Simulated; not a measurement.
# Cu4Te4, a composed functional: a self-consistent calculation at fixed positions

Program: an electronic-structure code (development build), plane waves with its own PAW datasets. The cell is a known structure type with other elements put in, then strained and with its atoms displaced. It was generated, and needn't be a real material.

## Input

Lengths are in Å, energies in eV and positions fractional. Keys for the starting density, mixing and convergence are left out.

```yaml
crystal:
  lattice:
    - [-0.027827, 6.100255, -0.045084]
    - [6.066096, -0.027827, -0.024989]
    - [3.043961, 3.081005, -5.955674]
  atoms:
    - { symbol: Cu, position: [0.987832, 0.006333, 0.006092] }
    - { symbol: Cu, position: [0.766066, 0.255719, 0.486119] }
    - { symbol: Te, position: [0.38536, 0.366044, 0.742287] }
    - { symbol: Te, position: [0.600468, 0.10928, 0.260261] }
    - { symbol: Te, position: [0.875272, 0.875952, 0.751018] }
    - { symbol: Te, position: [0.134931, 0.644495, 0.247942] }
    - { symbol: Cu, position: [0.497055, 0.497143, 0.987767] }
    - { symbol: Cu, position: [0.220799, 0.714916, 0.524882] }
kpoints:
  mp_grid: { grid: [4, 4, 3], shift: [0.0, 0.0, 0.5] }
magnetization:
  spin_polarized: false
scf:
  occupations: { method: cold, width: 0.1463 }
  lower_state_search: "off"
hamiltonian:
  pseudopotentials: { kind: paw }
  xc: { exchange: rpbe, correlation: pbe }
basis:
  ecutwfc: 420
```

## Result

- Free energy: -54476.9408 eV per cell, -6809.6176 eV per atom (its zero depends on the PAW datasets)
- Energy extrapolated to zero smearing: -54476.9362 eV per cell
- Valence electrons: 140
- k-points at the start of the run: 26
- Spin: not polarised

Electrons near each atom are the smooth valence density's integral over a sphere (radii in Å: Cu 1.40, Te 1.40). The spheres may overlap, only waves up to 11 Å⁻¹ are summed, and the values aren't ionic charges.

| Atom | Electrons |
|---|---|
| Cu 1 | 18.44 |
| Cu 2 | 18.41 |
| Te 3 | 14.17 |
| Te 4 | 14.10 |
| Te 5 | 14.15 |
| Te 6 | 14.15 |
| Cu 7 | 18.41 |
| Cu 8 | 18.52 |

Long-wave Fourier components of the smooth valence density, as its integral over the cell times exp(-iG·r), in electrons:

| h k l | d, Å | Re | Im |
|---|---|---|---|
| 0 0 1 | 5.920 | -1.06 | 1.89 |
| 1 0 1 | 5.456 | -2.05 | 0.21 |
| 0 1 1 | 5.417 | 2.58 | -3.23 |
| 1 0 0 | 5.389 | 2.35 | -0.29 |
| 0 1 0 | 5.380 | -1.73 | 0.07 |
| 1 -1 0 | 4.321 | -0.11 | 0.81 |
| 1 1 1 | 4.281 | 0.04 | -1.49 |
| 1 -1 1 | 3.498 | 61.6 | 41.9 |
| 1 1 2 | 3.497 | 61.8 | -37.6 |
| 1 -1 -1 | 3.482 | 61.3 | -41.1 |
| 1 1 0 | 3.442 | 59.6 | 46.3 |
| 1 0 2 | 3.336 | -2.71 | -1.74 |
| 0 1 2 | 3.321 | 1.77 | -3.59 |
| 0 1 -1 | 3.295 | 5.23 | 3.86 |

This state isn't known to be the ground state.
